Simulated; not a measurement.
# Si2ThOs2, r2SCAN with spin-orbit coupling: a self-consistent calculation at fixed positions

Program: an electronic-structure code (development build), plane waves with its own PAW datasets. The cell matches entry 1538228 of the Crystallography Open Database, at 1.013 times its volume per atom.

## Input

Lengths are in Å, energies in eV and positions fractional. Keys for the starting density, mixing and convergence are left out.

```yaml
crystal:
  lattice:
    - [0.0, 4.207478, 0.0]
    - [4.207478, 0.0, 0.0]
    - [2.103739, 2.103739, -4.925813]
  atoms:
    - { symbol: Si, position: [0.375, 0.375, 0.25] }
    - { symbol: Si, position: [0.625, 0.625, 0.75] }
    - { symbol: Th, position: [0.0, 0.0, 0.0] }
    - { symbol: Os, position: [0.75, 0.25, 0.5], spin: 2, spin_axis: [0.36558, 0.36558, -0.85598] }
    - { symbol: Os, position: [0.25, 0.75, 0.5], spin: 2, spin_axis: [0.36558, 0.36558, -0.85598] }
kpoints:
  mp_grid: { grid: [5, 5, 4], shift: [0.5, 0.5, 0.0] }
magnetization:
  noncollinear: true
  spin_orbit: true
scf:
  occupations: { method: fermi_dirac }
hamiltonian:
  pseudopotentials: { kind: paw_fr }
  xc: r2scan
basis:
  ecutwfc: 500
```

## Result

- Free energy: -37241.1150 eV per cell, -7448.2230 eV per atom (its zero depends on the PAW datasets)
- Energy extrapolated to zero smearing: -37241.0685 eV per cell
- Valence electrons: 52
- k-points at the start of the run: 33
- Spin: spinor wavefunctions, with every site's spin moment under 0.01 μB

Electrons near each atom are the smooth valence density's integral over a sphere (radii in Å: Si 1.40, Th 1.40, Os 1.40). The spheres may overlap, only waves up to 11 Å⁻¹ are summed, and the values aren't ionic charges.

| Atom | Electrons |
|---|---|
| Si 1 | 4.02 |
| Si 2 | 4.02 |
| Th 3 | 8.51 |
| Os 4 | 15.11 |
| Os 5 | 15.11 |

Long-wave Fourier components of the smooth valence density, as its integral over the cell times exp(-iG·r), in electrons:

| h k l | d, Å | Re | Im |
|---|---|---|---|
| 0 0 1 | 4.926 | -18.2 | 0.00 |
| 0 1 0 | 3.869 | 3.17 | 0.00 |
| 0 1 1 | 3.869 | 3.17 | 0.00 |
| 1 0 0 | 3.869 | 3.17 | 0.00 |
| 1 0 1 | 3.869 | 3.17 | 0.00 |
| 1 1 1 | 2.975 | -12.3 | 0.00 |
| 1 -1 0 | 2.975 | -12.3 | 0.00 |
| 0 1 2 | 2.589 | 3.57 | 0.00 |
| 0 1 -1 | 2.589 | 3.57 | 0.00 |
| 1 0 2 | 2.589 | 3.57 | 0.00 |
| 1 0 -1 | 2.589 | 3.57 | 0.00 |
| 1 1 0 | 2.547 | 17.5 | 0.00 |
| 1 1 2 | 2.547 | 17.5 | 0.00 |
| 1 -1 1 | 2.547 | 17.5 | 0.00 |

This state isn't known to be the ground state.
